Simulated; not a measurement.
# Ni2O8Cr4, PBE +U: a self-consistent calculation at fixed positions

Program: an electronic-structure code (development build), plane waves with its own PAW datasets. The cell matches entry 1536758 of the Crystallography Open Database, at 1.016 times its volume per atom.

## Input

Lengths are in Å, energies in eV and positions fractional. Keys for the starting density, mixing and convergence are left out.

```yaml
crystal:
  lattice:
    - [-2.89487036, 2.89487036, 4.27194411]
    - [2.89487036, -2.89487036, 4.27194411]
    - [2.89487036, 2.89487036, -4.27194411]
  atoms:
    - { symbol: Ni, position: [0.0, 0.0, 0.0], spin: -2.0 }
    - { symbol: Ni, position: [0.75, 0.25, 0.5], spin: -2.0 }
    - { symbol: O, position: [0.631, 0.392, 0.239] }
    - { symbol: O, position: [0.142, 0.403, 0.261] }
    - { symbol: O, position: [0.153, 0.392, 0.761] }
    - { symbol: O, position: [0.142, 0.881, 0.739] }
    - { symbol: O, position: [0.119, 0.858, 0.261] }
    - { symbol: O, position: [0.608, 0.369, 0.761] }
    - { symbol: O, position: [0.597, 0.858, 0.739] }
    - { symbol: O, position: [0.608, 0.847, 0.239] }
    - { symbol: Cr, position: [0.875, 0.625, 0.25], spin: 3.0 }
    - { symbol: Cr, position: [0.375, 0.625, 0.25], spin: 3.0 }
    - { symbol: Cr, position: [0.375, 0.625, 0.75], spin: 3.0 }
    - { symbol: Cr, position: [0.375, 0.125, 0.75], spin: 3.0 }
kpoints:
  mp_grid: { grid: [4, 4, 5], shift: [0.0, 0.0, 0.5] }
magnetization:
  spin_polarized: true
scf:
  occupations: { method: fermi_dirac }
hamiltonian:
  pseudopotentials: { kind: paw }
  xc: pbe
  hubbard:
    projectors: all-electron-ortho-atomic
    sites:
      - { species: Cr, l: d, u: 4.94, j: 0.78 }
      - { species: Ni, l: d, u: 2.45, j: 0.53 }
basis:
  ecutwfc: 420
```

## Result

- Free energy: -29723.1237 eV per cell, -2123.0803 eV per atom (its zero depends on the PAW datasets)
- Energy extrapolated to zero smearing: -29723.1233 eV per cell
- Valence electrons: 140
- k-points at the start of the run: 42 (the crystal's symmetry wasn't imposed)
- Spin: collinear
- Total spin moment of the cell: about 8.0 μB

Electrons near each atom are the smooth valence density's integral over a sphere (radii in Å: Ni 1.38, O 0.95, Cr 1.40). The spheres may overlap, only waves up to 11 Å⁻¹ are summed, and the values aren't ionic charges. The spin moments are the program's own, from other spheres that don't overlap.

| Atom | Electrons | Spin moment, μB |
|---|---|---|
| Ni 1 | 17.85 | -1.55 |
| Ni 2 | 17.85 | -1.55 |
| O 3 | 5.78 | -0.05 |
| O 4 | 5.79 | -0.03 |
| O 5 | 5.78 | -0.05 |
| O 6 | 5.78 | -0.06 |
| O 7 | 5.78 | -0.05 |
| O 8 | 5.79 | -0.03 |
| O 9 | 5.78 | -0.05 |
| O 10 | 5.78 | -0.06 |
| Cr 11 | 14.01 | 2.41 |
| Cr 12 | 14.01 | 2.40 |
| Cr 13 | 14.01 | 2.41 |
| Cr 14 | 14.01 | 2.40 |

Long-wave Fourier components of the smooth valence density, as its integral over the cell times exp(-iG·r), in electrons:

| h k l | d, Å | Re | Im |
|---|---|---|---|
| 0 1 -1 | 4.793 | -3.27 | -3.27 |
| 0 1 0 | 4.793 | -3.27 | 3.29 |
| 1 0 0 | 4.793 | -3.27 | -3.27 |
| 1 0 -1 | 4.793 | -3.29 | 3.27 |
| 0 2 -1 | 2.956 | 27.2 | 0.05 |
| 1 1 0 | 2.956 | 27.2 | 0.05 |
| 1 1 -2 | 2.956 | 27.2 | -0.05 |
| 2 0 -1 | 2.956 | 27.2 | -0.05 |
| 1 -1 1 | 2.895 | 26.6 | 0.00 |
| 1 -1 -1 | 2.895 | 26.5 | -0.08 |
| 1 2 -1 | 2.555 | 21.3 | 21.4 |
| 1 2 -2 | 2.555 | 21.3 | -21.3 |
| 2 1 -2 | 2.555 | 21.4 | 21.3 |
| 2 1 -1 | 2.555 | 21.3 | -21.3 |

This state isn't known to be the ground state.
